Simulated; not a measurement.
# Co2As2O7, PBE: a self-consistent calculation at fixed positions

Program: an electronic-structure code (development build), plane waves with its own PAW datasets. The cell is disordered. It was generated, and needn't be a real material.

## Input

Lengths are in Å, energies in eV and positions fractional. Keys for the starting density, mixing and convergence are left out.

```yaml
crystal:
  lattice:
    - [5.072696, 0.128263, -1.079538]
    - [0.583082, 5.53412, -0.569013]
    - [0.360692, 0.852243, 4.731767]
  atoms:
    - { symbol: Co, position: [0.643548, 0.237229, 0.964998] }
    - { symbol: Co, position: [0.739941, 0.454564, 0.450434] }
    - { symbol: As, position: [0.457859, 0.91536, 0.423003] }
    - { symbol: As, position: [0.238042, 0.564414, 0.149887] }
    - { symbol: O, position: [0.134531, 0.178259, 0.588135] }
    - { symbol: O, position: [0.00034, 0.933967, 0.95043] }
    - { symbol: O, position: [0.344985, 0.538247, 0.660927] }
    - { symbol: O, position: [0.359799, 0.948836, 0.884512] }
    - { symbol: O, position: [0.996929, 0.709452, 0.676671] }
    - { symbol: O, position: [0.889936, 0.968508, 0.363242] }
    - { symbol: O, position: [0.103488, 0.187144, 0.167813] }
kpoints:
  mp_grid: { grid: [4, 3, 4], shift: [0.5, 0.5, 0.0] }
magnetization:
  spin_polarized: false
scf:
  occupations: { method: fermi_dirac }
  lower_state_search: "off"
hamiltonian:
  pseudopotentials: { kind: paw }
  xc: pbe
basis:
  ecutwfc: 420
```

## Result

- Free energy: -23907.3515 eV per cell, -2173.3956 eV per atom (its zero depends on the PAW datasets)
- Energy extrapolated to zero smearing: -23907.0874 eV per cell
- Valence electrons: 106
- k-points at the start of the run: 24
- Spin: not polarised

Electrons near each atom are the smooth valence density's integral over a sphere (radii in Å: Co 1.39, As 1.40, O 0.95). The spheres may overlap, only waves up to 11 Å⁻¹ are summed, and the values aren't ionic charges.

| Atom | Electrons |
|---|---|
| Co 1 | 15.96 |
| Co 2 | 16.01 |
| As 3 | 13.52 |
| As 4 | 13.53 |
| O 5 | 5.28 |
| O 6 | 5.29 |
| O 7 | 5.36 |
| O 8 | 5.34 |
| O 9 | 5.29 |
| O 10 | 5.29 |
| O 11 | 5.35 |

Long-wave Fourier components of the smooth valence density, as the integral over the cell of the density times exp(-iG·r), in electrons:

| h k l | d, Å | Re | Im |
|---|---|---|---|
| 0 1 0 | 5.503 | -0.93 | -6.27 |
| 1 0 0 | 5.080 | -5.34 | -1.40 |
| 0 0 1 | 4.757 | -4.83 | -8.48 |
| 1 1 0 | 4.071 | 15.9 | -1.07 |
| 0 1 1 | 3.798 | 6.18 | -7.63 |
| 1 0 -1 | 3.746 | 1.79 | -7.32 |
| 1 -1 0 | 3.467 | -15.7 | -6.66 |
| 0 1 -1 | 3.428 | 5.39 | -13.7 |
| 1 0 1 | 3.251 | -0.18 | -7.35 |
| 1 1 -1 | 3.150 | 17.8 | 25.1 |
| 1 -1 -1 | 3.045 | -16.6 | 0.83 |
| 1 1 1 | 3.039 | 9.18 | 26.9 |
| 0 2 0 | 2.751 | 13.6 | 3.04 |
| 1 -1 1 | 2.608 | 5.01 | 4.33 |

This state isn't known to be the ground state. Spin polarisation was switched off, and a magnetic state may lie much lower.
